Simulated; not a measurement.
# Ge4F8, PBE: a self-consistent calculation at fixed positions

Program: an electronic-structure code (development build), plane waves with its own PAW datasets. The cell matches entry 1528938 of the Crystallography Open Database, at 1.014 times its volume per atom.

## Input

Lengths are in Å, energies in eV and positions fractional. Keys for the starting density, mixing and convergence are left out.

```yaml
crystal:
  lattice:
    - [4.704566, 0.0, 0.0]
    - [0.0, 5.18286, 0.0]
    - [0.0, 0.0, 8.352061]
  atoms:
    - { symbol: Ge, position: [0.234, 0.0083, 0.1311] }
    - { symbol: Ge, position: [0.266, 0.9917, 0.6311] }
    - { symbol: Ge, position: [0.734, 0.4917, 0.8689] }
    - { symbol: Ge, position: [0.766, 0.5083, 0.3689] }
    - { symbol: F, position: [0.971, 0.083, 0.982] }
    - { symbol: F, position: [0.529, 0.917, 0.482] }
    - { symbol: F, position: [0.471, 0.417, 0.018] }
    - { symbol: F, position: [0.029, 0.583, 0.518] }
    - { symbol: F, position: [0.067, 0.246, 0.279] }
    - { symbol: F, position: [0.433, 0.754, 0.779] }
    - { symbol: F, position: [0.567, 0.254, 0.721] }
    - { symbol: F, position: [0.933, 0.746, 0.221] }
kpoints:
  mp_grid: { grid: [4, 4, 2], shift: [0.5, 0.0, 0.0] }
magnetization:
  spin_polarized: false
scf:
  occupations: { method: fermi_dirac }
  lower_state_search: "off"
hamiltonian:
  pseudopotentials: { kind: paw }
  xc: pbe
basis:
  ecutwfc: 420
```

## Result

- Free energy: -23649.5856 eV per cell, -1970.7988 eV per atom (its zero depends on the PAW datasets)
- Energy extrapolated to zero smearing: -23649.5856 eV per cell
- Valence electrons: 112
- k-points at the start of the run: 12
- Spin: not polarised

Electrons near each atom are the smooth valence density's integral over a sphere (radii in Å: Ge 1.40, F 0.96). The spheres may overlap, only waves up to 11 Å⁻¹ are summed, and the values aren't ionic charges.

| Atom | Electrons |
|---|---|
| Ge 1 | 13.14 |
| Ge 2 | 13.14 |
| Ge 3 | 13.14 |
| Ge 4 | 13.14 |
| F 5 | 6.73 |
| F 6 | 6.73 |
| F 7 | 6.73 |
| F 8 | 6.73 |
| F 9 | 6.72 |
| F 10 | 6.72 |
| F 11 | 6.72 |
| F 12 | 6.72 |

Long-wave Fourier components of the smooth valence density, as its integral over the cell times exp(-iG·r), in electrons:

| h k l | d, Å | Re | Im |
|---|---|---|---|
| 0 1 1 | 4.404 | 0.00 | -9.38 |
| 0 1 -1 | 4.404 | 0.00 | -9.38 |
| 0 0 2 | 4.176 | -2.37 | 0.00 |
| 1 0 1 | 4.099 | 0.00 | -22.2 |
| 1 0 -1 | 4.099 | 0.00 | 22.2 |
| 1 1 0 | 3.483 | 0.00 | -37.2 |
| 1 -1 0 | 3.483 | 0.00 | -37.2 |
| 0 1 2 | 3.252 | 0.00 | -35.0 |
| 0 1 -2 | 3.252 | 0.00 | 35.0 |
| 1 1 1 | 3.215 | 21.5 | 10.7 |
| 1 1 -1 | 3.215 | 21.5 | -10.7 |
| 1 -1 1 | 3.215 | 21.5 | -10.7 |
| 1 -1 -1 | 3.215 | 21.5 | 10.7 |
| 1 0 2 | 3.123 | -36.2 | 0.00 |

This state isn't known to be the ground state.
